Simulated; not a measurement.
# Zn8As8, r2SCAN: a self-consistent calculation at fixed positions

Program: an electronic-structure code (development build), plane waves with its own PAW datasets. The cell is a known structure type with other elements put in, at an estimated volume. It was generated, and needn't be a real material.

## Input

Lengths are in Å, energies in eV and positions fractional. Keys for the starting density, mixing and convergence are left out.

```yaml
crystal:
  lattice:
    - [5.806271, 0.0, 0.0]
    - [0.0, 7.228425, 0.0]
    - [0.0, 0.0, 7.57766]
  atoms:
    - { symbol: Zn, position: [0.4539, 0.1115, 0.8673] }
    - { symbol: Zn, position: [0.0461, 0.8885, 0.3673] }
    - { symbol: Zn, position: [0.9539, 0.3885, 0.1327] }
    - { symbol: Zn, position: [0.5461, 0.6115, 0.6327] }
    - { symbol: Zn, position: [0.5461, 0.8885, 0.1327] }
    - { symbol: Zn, position: [0.9539, 0.1115, 0.6327] }
    - { symbol: Zn, position: [0.0461, 0.6115, 0.8673] }
    - { symbol: Zn, position: [0.4539, 0.3885, 0.3673] }
    - { symbol: As, position: [0.142, 0.0841, 0.1083] }
    - { symbol: As, position: [0.358, 0.9159, 0.6083] }
    - { symbol: As, position: [0.642, 0.4159, 0.8917] }
    - { symbol: As, position: [0.858, 0.5841, 0.3917] }
    - { symbol: As, position: [0.858, 0.9159, 0.8917] }
    - { symbol: As, position: [0.642, 0.0841, 0.3917] }
    - { symbol: As, position: [0.358, 0.5841, 0.1083] }
    - { symbol: As, position: [0.142, 0.4159, 0.6083] }
kpoints:
  mp_grid: { grid: [3, 3, 3], shift: [0.5, 0.5, 0.0] }
magnetization:
  spin_polarized: false
scf:
  occupations: { method: fermi_dirac }
  lower_state_search: "off"
hamiltonian:
  pseudopotentials: { kind: paw }
  xc: r2scan
basis:
  ecutwfc: 500
```

## Result

- Free energy: -65524.6402 eV per cell, -4095.2900 eV per atom (its zero depends on the PAW datasets)
- Energy extrapolated to zero smearing: -65524.6382 eV per cell
- Valence electrons: 216
- k-points at the start of the run: 8
- Spin: not polarised

Electrons near each atom are the smooth valence density's integral over a sphere (radii in Å: Zn 1.40, As 1.40). The spheres may overlap, only waves up to 11 Å⁻¹ are summed, and the values aren't ionic charges.

| Atom | Electrons |
|---|---|
| Zn 1 | 11.29 |
| Zn 2 | 11.29 |
| Zn 3 | 11.29 |
| Zn 4 | 11.29 |
| Zn 5 | 11.29 |
| Zn 6 | 11.29 |
| Zn 7 | 11.29 |
| Zn 8 | 11.29 |
| As 9 | 14.10 |
| As 10 | 14.10 |
| As 11 | 14.10 |
| As 12 | 14.10 |
| As 13 | 14.10 |
| As 14 | 14.10 |
| As 15 | 14.10 |
| As 16 | 14.10 |

Long-wave Fourier components of the smooth valence density, as its integral over the cell times exp(-iG·r), in electrons:

| h k l | d, Å | Re | Im |
|---|---|---|---|
| 1 1 1 | 3.886 | 1.69 | 0.00 |
| 1 1 -1 | 3.886 | 1.69 | 0.00 |
| 1 -1 1 | 3.886 | 1.69 | 0.00 |
| 1 -1 -1 | 3.886 | 1.69 | 0.00 |
| 0 0 2 | 3.789 | 12.0 | 0.00 |
| 0 2 0 | 3.614 | 56.6 | 0.00 |
| 0 2 1 | 3.262 | 4.94 | 0.00 |
| 0 2 -1 | 3.262 | -4.94 | 0.00 |
| 1 0 2 | 3.173 | -43.9 | 0.00 |
| 1 0 -2 | 3.173 | 43.9 | 0.00 |
| 1 1 2 | 2.905 | -65.1 | 0.00 |
| 1 1 -2 | 2.905 | 65.1 | 0.00 |
| 1 -1 2 | 2.905 | 65.1 | 0.00 |
| 1 -1 -2 | 2.905 | -65.1 | 0.00 |

This state isn't known to be the ground state.
